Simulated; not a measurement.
# Cs2PbNaF6, PBE: a self-consistent calculation at fixed positions

Program: an electronic-structure code (development build), plane waves with its own PAW datasets. The cell is a known structure type with other elements put in, then strained and with its atoms displaced. It was generated, and needn't be a real material.

## Input

Lengths are in Å, energies in eV and positions fractional. Keys for the starting density, mixing and convergence are left out.

```yaml
crystal:
  lattice:
    - [-0.00567, 4.343714, 4.615953]
    - [4.359023, 0.103105, 4.507178]
    - [4.486356, 4.362272, -0.024228]
  atoms:
    - { symbol: Cs, position: [0.215836, 0.245938, 0.264471] }
    - { symbol: Cs, position: [0.744253, 0.744365, 0.719361] }
    - { symbol: Pb, position: [0.972444, 0.994526, 0.015193] }
    - { symbol: Na, position: [0.484136, 0.538002, 0.48399] }
    - { symbol: F, position: [0.772675, 0.230702, 0.235166] }
    - { symbol: F, position: [0.193816, 0.781646, 0.234819] }
    - { symbol: F, position: [0.209951, 0.78508, 0.769877] }
    - { symbol: F, position: [0.76223, 0.237575, 0.759611] }
    - { symbol: F, position: [0.236881, 0.230906, 0.761452] }
    - { symbol: F, position: [0.792999, 0.773312, 0.211302] }
kpoints:
  mp_grid: { grid: [4, 4, 4], shift: [0.0, 0.0, 0.5] }
magnetization:
  spin_polarized: false
scf:
  occupations: { method: fermi_dirac }
  lower_state_search: "off"
hamiltonian:
  pseudopotentials: { kind: paw }
  xc: pbe
basis:
  ecutwfc: 420
```

## Result

- Free energy: -29588.6434 eV per cell, -2958.8643 eV per atom (its zero depends on the PAW datasets)
- Energy extrapolated to zero smearing: -29588.5982 eV per cell
- Valence electrons: 83
- k-points at the start of the run: 32
- Spin: not polarised

Electrons near each atom are the smooth valence density's integral over a sphere (radii in Å: Cs 1.40, Pb 1.40, Na 1.40, F 0.96). The spheres may overlap, only waves up to 11 Å⁻¹ are summed, and the values aren't ionic charges.

| Atom | Electrons |
|---|---|
| Cs 1 | 6.72 |
| Cs 2 | 6.72 |
| Pb 3 | 13.07 |
| Na 4 | 8.28 |
| F 5 | 6.75 |
| F 6 | 6.81 |
| F 7 | 6.75 |
| F 8 | 6.75 |
| F 9 | 6.68 |
| F 10 | 6.85 |

Long-wave Fourier components of the smooth valence density, as its integral over the cell times exp(-iG·r), in electrons:

| h k l | d, Å | Re | Im |
|---|---|---|---|
| 0 0 1 | 5.179 | 5.77 | -1.56 |
| 1 1 1 | 5.146 | 8.63 | 1.67 |
| 1 0 0 | 5.146 | 11.5 | 1.44 |
| 0 1 0 | 4.984 | 8.74 | 1.77 |
| 1 1 0 | 4.572 | 20.3 | 1.70 |
| 0 1 1 | 4.423 | 20.3 | -1.32 |
| 1 0 1 | 4.300 | 20.4 | -1.01 |
| 1 0 -1 | 3.227 | 10.9 | 5.12 |
| 2 1 1 | 3.163 | 10.9 | 4.06 |
| 1 2 1 | 3.132 | 10.0 | 2.20 |
| 1 1 2 | 3.127 | 9.97 | 1.97 |
| 0 1 -1 | 3.102 | 9.89 | 0.11 |
| 1 -1 0 | 3.040 | 10.4 | -0.17 |
| 2 1 0 | 2.763 | -0.40 | 4.32 |

This state isn't known to be the ground state.
